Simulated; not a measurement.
# Pd4Mo2, PBE: a self-consistent calculation at fixed positions

Program: an electronic-structure code (development build), plane waves with its own PAW datasets. The cell is a crystal's, with a point defect. It was generated, and needn't be a real material.

## Input

Lengths are in Å, energies in eV and positions fractional. Keys for the starting density, mixing and convergence are left out.

```yaml
crystal:
  lattice:
    - [2.889039, 0.066951, 3.996492]
    - [1.149799, -4.197174, -1.861835]
    - [1.371683, 4.278128, -1.876583]
  atoms:
    - { symbol: Pd, position: [0.506997, 0.154459, 0.842996] }
    - { symbol: Mo, position: [0.991017, 0.707423, 0.398779] }
    - { symbol: Pd, position: [0.949598, 0.357739, 0.632797] }
    - { symbol: Pd, position: [0.504928, 0.803533, 0.135137] }
    - { symbol: Pd, position: [0.98912, 0.006815, 0.036836] }
    - { symbol: Mo, position: [0.514295, 0.533533, 0.505379] }
kpoints:
  mp_grid: { grid: [4, 5, 5], shift: [0.5, 0.5, 0.5] }
magnetization:
  spin_polarized: false
scf:
  occupations: { method: fermi_dirac }
  lower_state_search: "off"
hamiltonian:
  pseudopotentials: { kind: paw }
  xc: pbe
basis:
  ecutwfc: 420
```

## Result

- Free energy: -37801.8671 eV per cell, -6300.3112 eV per atom (its zero depends on the PAW datasets)
- Energy extrapolated to zero smearing: -37801.7735 eV per cell
- Valence electrons: 100
- k-points at the start of the run: 50
- Spin: not polarised

Electrons near each atom are the smooth valence density's integral over a sphere (radii in Å: Pd 1.40, Mo 1.40). The spheres may overlap, only waves up to 11 Å⁻¹ are summed, and the values aren't ionic charges.

| Atom | Electrons |
|---|---|
| Pd 1 | 17.63 |
| Mo 2 | 12.80 |
| Pd 3 | 17.72 |
| Pd 4 | 17.58 |
| Pd 5 | 17.70 |
| Mo 6 | 12.88 |

Long-wave Fourier components of the smooth valence density, as its integral over the cell times exp(-iG·r), in electrons:

| h k l | d, Å | Re | Im |
|---|---|---|---|
| 1 0 0 | 4.627 | -0.73 | 8.32 |
| 0 1 -1 | 4.233 | 5.76 | 4.71 |
| 0 0 1 | 3.856 | 3.46 | 2.78 |
| 0 1 0 | 3.716 | 5.42 | 1.53 |
| 1 0 -1 | 3.518 | -7.04 | -2.06 |
| 1 -1 0 | 3.498 | -2.69 | 2.90 |
| 1 -1 1 | 3.190 | 12.9 | -7.77 |
| 1 1 -1 | 3.060 | 6.53 | 8.42 |
| 1 0 1 | 2.607 | -9.86 | -2.03 |
| 1 1 0 | 2.527 | 1.54 | -5.86 |
| 0 1 -2 | 2.399 | -2.85 | 2.79 |
| 2 -1 0 | 2.328 | 2.00 | -3.42 |
| 2 0 0 | 2.313 | 44.7 | 4.81 |
| 2 0 -1 | 2.308 | 7.90 | -3.72 |

This state isn't known to be the ground state.
